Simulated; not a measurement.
# NaTl4As3, PBE: a self-consistent calculation at fixed positions

Program: an electronic-structure code (development build), plane waves with its own PAW datasets. The cell is a known structure type with other elements put in, at an estimated volume. It was generated, and needn't be a real material.

## Input

Lengths are in Å, energies in eV and positions fractional. Keys for the starting density, mixing and convergence are left out.

```yaml
crystal:
  lattice:
    - [2.32624, 4.029159, 0.0]
    - [-2.32624, 4.029159, 0.0]
    - [0.0, -2.686106, 12.22242]
  atoms:
    - { symbol: Na, position: [0.5, 0.5, 0.5] }
    - { symbol: Tl, position: [0.09206, 0.09206, 0.27618] }
    - { symbol: Tl, position: [0.90794, 0.90794, 0.72382] }
    - { symbol: Tl, position: [0.3006, 0.3006, 0.9018] }
    - { symbol: Tl, position: [0.6994, 0.6994, 0.0982] }
    - { symbol: As, position: [0.22599, 0.22599, 0.67797] }
    - { symbol: As, position: [0.77401, 0.77401, 0.32203] }
    - { symbol: As, position: [0.0, 0.0, 0.0] }
kpoints:
  mp_grid: { grid: [5, 5, 2], shift: [0.5, 0.5, 0.5] }
magnetization:
  spin_polarized: false
scf:
  occupations: { method: fermi_dirac }
  lower_state_search: "off"
hamiltonian:
  pseudopotentials: { kind: paw }
  xc: pbe
basis:
  ecutwfc: 420
```

## Result

- Free energy: -61830.3908 eV per cell, -7728.7988 eV per atom (its zero depends on the PAW datasets)
- Energy extrapolated to zero smearing: -61830.3104 eV per cell
- Valence electrons: 106
- k-points at the start of the run: 15
- Spin: not polarised

Electrons near each atom are the smooth valence density's integral over a sphere (radii in Å: Na 1.40, Tl 1.40, As 1.40). The spheres may overlap, only waves up to 11 Å⁻¹ are summed, and the values aren't ionic charges.

| Atom | Electrons |
|---|---|
| Na 1 | 8.14 |
| Tl 2 | 11.33 |
| Tl 3 | 11.33 |
| Tl 4 | 11.30 |
| Tl 5 | 11.30 |
| As 6 | 14.01 |
| As 7 | 14.01 |
| As 8 | 13.90 |

Long-wave Fourier components of the smooth valence density, as its integral over the cell times exp(-iG·r), in electrons:

| h k l | d, Å | Re | Im |
|---|---|---|---|
| 0 0 1 | 12.222 | 9.30 | 0.00 |
| 0 0 2 | 6.111 | -8.51 | 0.00 |
| 0 0 3 | 4.074 | 31.4 | 0.00 |
| 1 1 -1 | 4.005 | 17.4 | 0.00 |
| 0 1 0 | 4.005 | 17.3 | 0.00 |
| 1 0 0 | 4.005 | 17.3 | 0.00 |
| 1 1 0 | 3.935 | -10.5 | 0.00 |
| 0 1 -1 | 3.935 | -10.5 | 0.00 |
| 1 0 -1 | 3.935 | -10.5 | 0.00 |
| 1 1 -2 | 3.689 | 30.8 | 0.00 |
| 0 1 1 | 3.689 | 30.8 | 0.00 |
| 1 0 1 | 3.689 | 30.8 | 0.00 |
| 1 1 1 | 3.531 | -12.5 | 0.00 |
| 0 1 -2 | 3.531 | -12.5 | 0.00 |

This state isn't known to be the ground state.
